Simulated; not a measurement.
# Fe2N4C2, LDA: a self-consistent calculation at fixed positions

Program: an electronic-structure code (development build), plane waves with its own PAW datasets. The cell is a known structure type with other elements put in, at an estimated volume. It was generated, and needn't be a real material.

## Input

Lengths are in Å, energies in eV and positions fractional. Keys for the starting density, mixing and convergence are left out.

```yaml
crystal:
  lattice:
    - [3.212989, 0.0, 0.0]
    - [-1.606494, 2.782532, 0.0]
    - [0.0, 0.0, 9.44751]
  atoms:
    - { symbol: Fe, position: [0.0, 0.0, 0.5], spin: 4, spin_axis: [0.46002, -0.88781, 0.01274] }
    - { symbol: Fe, position: [0.0, 0.0, 0.0], spin: 4, spin_axis: [-0.70144, -0.16865, -0.69248] }
    - { symbol: "N", position: [0.6667, 0.3333, 0.383] }
    - { symbol: "N", position: [0.3334, 0.6667, 0.883] }
    - { symbol: "N", position: [0.6667, 0.3333, 0.117] }
    - { symbol: "N", position: [0.3333, 0.6666, 0.617] }
    - { symbol: C, position: [0.6667, 0.3333, 0.25] }
    - { symbol: C, position: [0.3334, 0.6667, 0.75] }
kpoints:
  mp_grid: { grid: [6, 6, 2], shift: [0.0, 0.0, 0.0] }
magnetization:
  noncollinear: true
  spin_orbit: false
scf:
  occupations: { method: fermi_dirac }
hamiltonian:
  pseudopotentials: { kind: paw }
  xc: lda
basis:
  ecutwfc: 420
```

## Result

- Free energy: -10819.3635 eV per cell, -1352.4204 eV per atom (its zero depends on the PAW datasets)
- Energy extrapolated to zero smearing: -10819.2936 eV per cell
- Valence electrons: 60
- k-points at the start of the run: 40
- Spin: spinor wavefunctions
- Total spin moment of the cell: about (0.0, 0.0, 0.0) μB

Electrons near each atom are the smooth valence density's integral over a sphere (radii in Å: Fe 1.40, N 1.02, C 1.06). The spheres may overlap, only waves up to 11 Å⁻¹ are summed, and the values aren't ionic charges. The spin moments are the program's own, under a smooth weight round each atom that overlaps its neighbours', so an atom can show some of a neighbour's spin and they needn't add up to the total.

| Atom | Electrons | Spin moment (x, y, z), μB |
|---|---|---|
| Fe 1 | 15.53 | 2.32, -1.43, 1.41 |
| Fe 2 | 15.53 | -2.32, 1.43, -1.42 |
| N 3 | 5.28 | 0.17, -0.10, 0.10 |
| N 4 | 5.28 | -0.17, 0.10, -0.10 |
| N 5 | 5.28 | -0.17, 0.10, -0.10 |
| N 6 | 5.28 | 0.17, -0.10, 0.10 |
| C 7 | 5.03 | 0.00, 0.00, 0.00 |
| C 8 | 5.03 | 0.00, 0.00, 0.00 |

Long-wave Fourier components of the smooth valence density, as the integral over the cell of the density times exp(-iG·r), in electrons:

| h k l | d, Å | Re | Im |
|---|---|---|---|
| 0 0 2 | 4.724 | 23.0 | 0.00 |
| 0 1 0 | 2.783 | 13.4 | 0.00 |
| 1 0 0 | 2.783 | 13.4 | 0.00 |
| 1 -1 0 | 2.783 | 13.4 | 0.00 |
| 0 1 1 | 2.669 | -10.3 | 0.00 |
| 0 1 -1 | 2.669 | 10.3 | 0.00 |
| 1 0 1 | 2.669 | 10.3 | 0.00 |
| 1 0 -1 | 2.669 | -10.3 | 0.00 |
| 1 -1 1 | 2.669 | -10.3 | 0.00 |
| 1 -1 -1 | 2.669 | 10.3 | 0.00 |
| 0 1 2 | 2.397 | 20.7 | 0.00 |
| 0 1 -2 | 2.397 | 20.7 | 0.00 |
| 1 0 2 | 2.397 | 20.7 | 0.00 |
| 1 0 -2 | 2.397 | 20.7 | 0.00 |

This state isn't known to be the ground state.
